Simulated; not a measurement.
# Mn2Se2, PBEsol: a self-consistent calculation at fixed positions

Program: an electronic-structure code (development build), plane waves with its own PAW datasets. The cell is a known structure type with other elements put in, at an estimated volume, with no exact symmetry. It was generated, and needn't be a real material.

## Input

Lengths are in Å, energies in eV and positions fractional. Keys for the starting density, mixing and convergence are left out.

```yaml
crystal:
  lattice:
    - [0.05641, 5.771184, 5.756004]
    - [2.921978, -0.025846, 2.932052]
    - [2.893144, 2.910808, 0.002988]
  atoms:
    - { symbol: Mn, position: [0.497343, 0.033281, 0.999682], spin: 3.45, spin_axis: [0.0, 0.0, 1.0] }
    - { symbol: Se, position: [0.1158165, 0.247238, 0.251712] }
    - { symbol: Mn, position: [0.997343, 0.033281, 0.999682], spin: 3.45, spin_axis: [0.86603, 0.0, -0.5] }
    - { symbol: Se, position: [0.6158165, 0.247238, 0.251712] }
kpoints:
  mp_grid: { grid: [3, 5, 5], shift: [0.5, 0.5, 0.5] }
magnetization:
  noncollinear: true
  spin_orbit: false
scf:
  occupations: { method: fermi_dirac, width: 0.0601 }
hamiltonian:
  pseudopotentials: { kind: paw }
  xc: pbesol
basis:
  ecutwfc: 420
```

## Result

The moments were held by a constraint that the input above leaves out: spin_locking {"lock_directions": true}.

- Free energy: -18586.6558 eV per cell, -4646.6640 eV per atom (its zero depends on the PAW datasets)
- Energy extrapolated to zero smearing: -18586.6551 eV per cell
- Valence electrons: 62
- k-points at the start of the run: 38
- Spin: spinor wavefunctions
- Total spin moment of the cell: about (4.1, 0.0, 2.4) μB

Electrons near each atom are the smooth valence density's integral over a sphere (radii in Å: Mn 1.40, Se 1.40). The spheres may overlap, only waves up to 11 Å⁻¹ are summed, and the values aren't ionic charges. The spin moments are the program's own, under a smooth weight round each atom that overlaps its neighbours', so an atom can show some of a neighbour's spin and they needn't add up to the total.

| Atom | Electrons | Spin moment (x, y, z), μB |
|---|---|---|
| Mn 1 | 14.11 | 0.01, 0.00, 3.92 |
| Se 2 | 15.19 | 0.12, 0.00, -0.03 |
| Mn 3 | 14.11 | 3.40, 0.00, -1.95 |
| Se 4 | 15.19 | 0.03, 0.00, 0.12 |

Long-wave Fourier components of the smooth valence density, as its integral over the cell times exp(-iG·r), in electrons:

| h k l | d, Å | Re | Im |
|---|---|---|---|
| 0 1 0 | 3.393 | 22.0 | -28.1 |
| 2 1 1 | 3.354 | 18.7 | 19.4 |
| 0 0 1 | 3.349 | 21.6 | -23.3 |
| 2 0 0 | 3.310 | 24.4 | -22.3 |
| 2 0 1 | 2.911 | -0.99 | -1.51 |
| 2 1 0 | 2.903 | -1.20 | -6.38 |
| 0 1 1 | 2.893 | -1.51 | -4.33 |
| 0 1 -1 | 2.074 | 31.5 | -2.85 |
| 2 2 1 | 2.070 | 30.4 | -3.64 |
| 2 1 2 | 2.052 | 31.0 | -0.89 |
| 2 -1 0 | 2.052 | 30.9 | 5.31 |
| 4 1 1 | 2.038 | 30.6 | 1.56 |
| 2 0 -1 | 2.029 | 31.0 | 2.47 |
| 2 2 0 | 1.768 | 10.1 | 8.41 |
